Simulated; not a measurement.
# O8TaRb3, r2SCAN: a self-consistent calculation at fixed positions

Program: an electronic-structure code (development build), plane waves with its own PAW datasets. The cell is a slab in vacuum. It was generated, and needn't be a real material.

## Input

Lengths are in Å, energies in eV and positions fractional. Keys for the starting density, mixing and convergence are left out.

```yaml
crystal:
  lattice:
    - [6.258676, 0.0, 0.0]
    - [-1.181263, 6.200027, 0.0]
    - [0.0, 0.0, 13.88386]
  atoms:
    - { symbol: O, position: [0.033699, 0.038504, 0.220459] }
    - { symbol: O, position: [0.48895, 0.750434, 0.127615] }
    - { symbol: O, position: [0.022884, 0.035493, 0.02606] }
    - { symbol: O, position: [0.751208, 0.481478, 0.120999] }
    - { symbol: Ta, position: [0.811774, 0.81968, 0.122346] }
    - { symbol: Rb, position: [0.33276, 0.328496, 0.122778] }
    - { symbol: O, position: [0.891883, 0.883501, 0.269474] }
    - { symbol: O, position: [0.560039, 0.992123, 0.126643] }
    - { symbol: O, position: [0.369411, 0.374524, 0.327646] }
    - { symbol: O, position: [0.977073, 0.55505, 0.126726] }
    - { symbol: Rb, position: [0.323014, 0.82397, 0.294812] }
    - { symbol: Rb, position: [0.826189, 0.314377, 0.298048] }
kpoints:
  mp_grid: { grid: [3, 3, 1], shift: [0.0, 0.0, 0.0] }
magnetization:
  spin_polarized: false
scf:
  occupations: { method: fermi_dirac }
  lower_state_search: "off"
hamiltonian:
  pseudopotentials: { kind: paw }
  xc: r2scan
basis:
  ecutwfc: 500
```

## Result

- Free energy: -24317.6142 eV per cell, -2026.4679 eV per atom (its zero depends on the PAW datasets)
- Energy extrapolated to zero smearing: -24317.3789 eV per cell
- Valence electrons: 88
- k-points at the start of the run: 5
- Spin: not polarised

Electrons near each atom are the smooth valence density's integral over a sphere (radii in Å: O 0.95, Ta 1.40, Rb 1.40). The spheres may overlap, only waves up to 11 Å⁻¹ are summed, and the values aren't ionic charges.

| Atom | Electrons |
|---|---|
| O 1 | 5.81 |
| O 2 | 5.70 |
| O 3 | 5.42 |
| O 4 | 5.77 |
| Ta 5 | 11.31 |
| Rb 6 | 7.51 |
| O 7 | 5.81 |
| O 8 | 5.64 |
| O 9 | 5.33 |
| O 10 | 5.75 |
| Rb 11 | 7.49 |
| Rb 12 | 7.49 |

Long-wave Fourier components of the smooth valence density, as the integral over the cell of the density times exp(-iG·r), in electrons:

| h k l | d, Å | Re | Im |
|---|---|---|---|
| 0 0 1 | 13.884 | 30.5 | -65.7 |
| 0 0 2 | 6.942 | -20.8 | -30.7 |
| 0 1 0 | 6.200 | 7.39 | 6.96 |
| 1 0 0 | 6.148 | 6.89 | 8.56 |
| 0 1 1 | 5.661 | 10.5 | 3.01 |
| 0 1 -1 | 5.661 | -0.66 | 11.4 |
| 1 0 1 | 5.622 | 10.7 | 4.89 |
| 1 0 -1 | 5.622 | -1.62 | 12.1 |
| 1 -1 0 | 4.842 | 14.1 | 0.97 |
| 0 0 3 | 4.628 | -6.56 | -10.6 |
| 0 1 2 | 4.624 | 9.39 | -3.13 |
| 0 1 -2 | 4.624 | -13.2 | 0.27 |
| 1 0 2 | 4.603 | 11.0 | -1.19 |
| 1 0 -2 | 4.603 | -13.8 | 0.68 |

This state isn't known to be the ground state.
